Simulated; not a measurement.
# C2H4Cl4, PBE: a self-consistent calculation at fixed positions

Program: an electronic-structure code (development build), plane waves with its own PAW datasets. The cell is a known structure type with other elements put in, then strained and with its atoms displaced. It was generated, and needn't be a real material.

## Input

Lengths are in Å, energies in eV and positions fractional. Keys for the starting density, mixing and convergence are left out.

```yaml
crystal:
  lattice:
    - [7.682774, 0.053177, -0.034965]
    - [0.032591, 4.618376, 0.000286]
    - [-1.80527, -0.011996, 5.312891]
  atoms:
    - { symbol: C, position: [0.183464, 0.841257, 0.361589] }
    - { symbol: C, position: [0.806187, 0.358605, 0.656067] }
    - { symbol: H, position: [0.14749, 0.629781, 0.271639] }
    - { symbol: H, position: [0.860208, 0.106232, 0.719773] }
    - { symbol: H, position: [0.267841, 0.921353, 0.556219] }
    - { symbol: H, position: [0.733864, 0.369578, 0.428316] }
    - { symbol: Cl, position: [0.379398, 0.000553, 0.176566] }
    - { symbol: Cl, position: [0.630369, 0.483081, 0.839984] }
    - { symbol: Cl, position: [0.01326, 0.043451, 0.259524] }
    - { symbol: Cl, position: [0.970947, 0.555611, 0.719524] }
kpoints:
  mp_grid: { grid: [3, 4, 4], shift: [0.5, 0.5, 0.5] }
magnetization:
  spin_polarized: false
scf:
  occupations: { method: fermi_dirac }
  lower_state_search: "off"
hamiltonian:
  pseudopotentials: { kind: paw }
  xc: pbe
basis:
  ecutwfc: 420
```

## Result

- Free energy: -4882.4865 eV per cell, -488.2487 eV per atom (its zero depends on the PAW datasets)
- Energy extrapolated to zero smearing: -4882.4865 eV per cell
- Valence electrons: 40
- k-points at the start of the run: 24
- Spin: not polarised

Electrons near each atom are the smooth valence density's integral over a sphere (radii in Å: C 1.06, H 0.66, Cl 1.28). The spheres may overlap, only waves up to 11 Å⁻¹ are summed, and the values aren't ionic charges.

| Atom | Electrons |
|---|---|
| C 1 | 4.42 |
| C 2 | 4.37 |
| H 3 | 0.85 |
| H 4 | 0.71 |
| H 5 | 0.80 |
| H 6 | 0.73 |
| Cl 7 | 6.09 |
| Cl 8 | 6.13 |
| Cl 9 | 6.68 |
| Cl 10 | 6.76 |

Long-wave Fourier components of the smooth valence density, as its integral over the cell times exp(-iG·r), in electrons:

| h k l | d, Å | Re | Im |
|---|---|---|---|
| 1 0 0 | 7.263 | 6.87 | 0.94 |
| 0 0 1 | 5.305 | -1.57 | -0.27 |
| 1 0 -1 | 5.159 | 7.10 | 0.22 |
| 0 1 0 | 4.618 | 0.16 | -0.12 |
| 1 1 0 | 3.921 | 5.71 | -10.1 |
| 1 -1 0 | 3.874 | -5.75 | -11.8 |
| 1 0 1 | 3.742 | -16.7 | 0.59 |
| 2 0 0 | 3.631 | 2.70 | 0.66 |
| 2 0 -1 | 3.591 | 1.38 | 0.55 |
| 0 1 1 | 3.483 | 1.86 | -16.6 |
| 0 1 -1 | 3.483 | -1.85 | 15.5 |
| 1 1 -1 | 3.457 | -2.17 | 2.42 |
| 1 -1 -1 | 3.425 | 2.20 | 2.85 |
| 1 1 1 | 2.917 | -2.29 | -2.63 |

This state isn't known to be the ground state.
